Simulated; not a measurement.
# InBr2, LDA with spin-orbit coupling: a self-consistent calculation at fixed positions

Program: an electronic-structure code (development build), plane waves with its own PAW datasets. The cell is a known structure type with other elements put in, at an estimated volume. It was generated, and needn't be a real material.

## Input

Lengths are in Å, energies in eV and positions fractional. Keys for the starting density, mixing and convergence are left out.

```yaml
crystal:
  lattice:
    - [4.035935, 0.0, 0.0]
    - [-2.017968, 3.495227, 0.0]
    - [0.0, 0.0, 6.616605]
  atoms:
    - { symbol: In, position: [0.0, 0.0, 0.0] }
    - { symbol: Br, position: [0.33333, 0.66667, 0.25] }
    - { symbol: Br, position: [0.66667, 0.33333, 0.75] }
kpoints:
  mp_grid: { grid: [5, 5, 3], shift: [0.0, 0.0, 0.5] }
magnetization:
  noncollinear: true
  spin_orbit: true
scf:
  occupations: { method: fermi_dirac }
hamiltonian:
  pseudopotentials: { kind: paw_fr }
  xc: lda
basis:
  ecutwfc: 420
```

## Result

- Free energy: -10849.1098 eV per cell, -3616.3699 eV per atom (its zero depends on the PAW datasets)
- Energy extrapolated to zero smearing: -10849.0622 eV per cell
- Valence electrons: 27
- k-points at the start of the run: 12
- Spin: spinor wavefunctions, with every site's spin moment under 0.01 μB

Electrons near each atom are the smooth valence density's integral over a sphere (radii in Å: In 1.40, Br 1.40). The spheres may overlap, only waves up to 11 Å⁻¹ are summed, and the values aren't ionic charges.

| Atom | Electrons |
|---|---|
| In 1 | 11.35 |
| Br 2 | 6.01 |
| Br 3 | 6.01 |

Long-wave Fourier components of the smooth valence density, as the integral over the cell of the density times exp(-iG·r), in electrons:

| h k l | d, Å | Re | Im |
|---|---|---|---|
| 0 0 1 | 6.617 | 11.2 | 0.00 |
| 0 1 0 | 3.495 | 4.84 | 0.00 |
| 1 0 0 | 3.495 | 4.84 | 0.00 |
| 1 -1 0 | 3.495 | 4.84 | 0.00 |
| 0 0 2 | 3.308 | 1.48 | 0.00 |
| 0 1 1 | 3.091 | 12.9 | 0.00 |
| 0 1 -1 | 3.091 | 2.51 | 0.00 |
| 1 0 1 | 3.091 | 2.51 | 0.00 |
| 1 0 -1 | 3.091 | 12.9 | 0.00 |
| 1 -1 1 | 3.091 | 12.9 | 0.00 |
| 1 -1 -1 | 3.091 | 2.51 | 0.00 |
| 0 1 2 | 2.403 | 7.80 | 0.00 |
| 0 1 -2 | 2.403 | 7.61 | 0.00 |
| 1 0 2 | 2.403 | 7.61 | 0.00 |

This state isn't known to be the ground state.
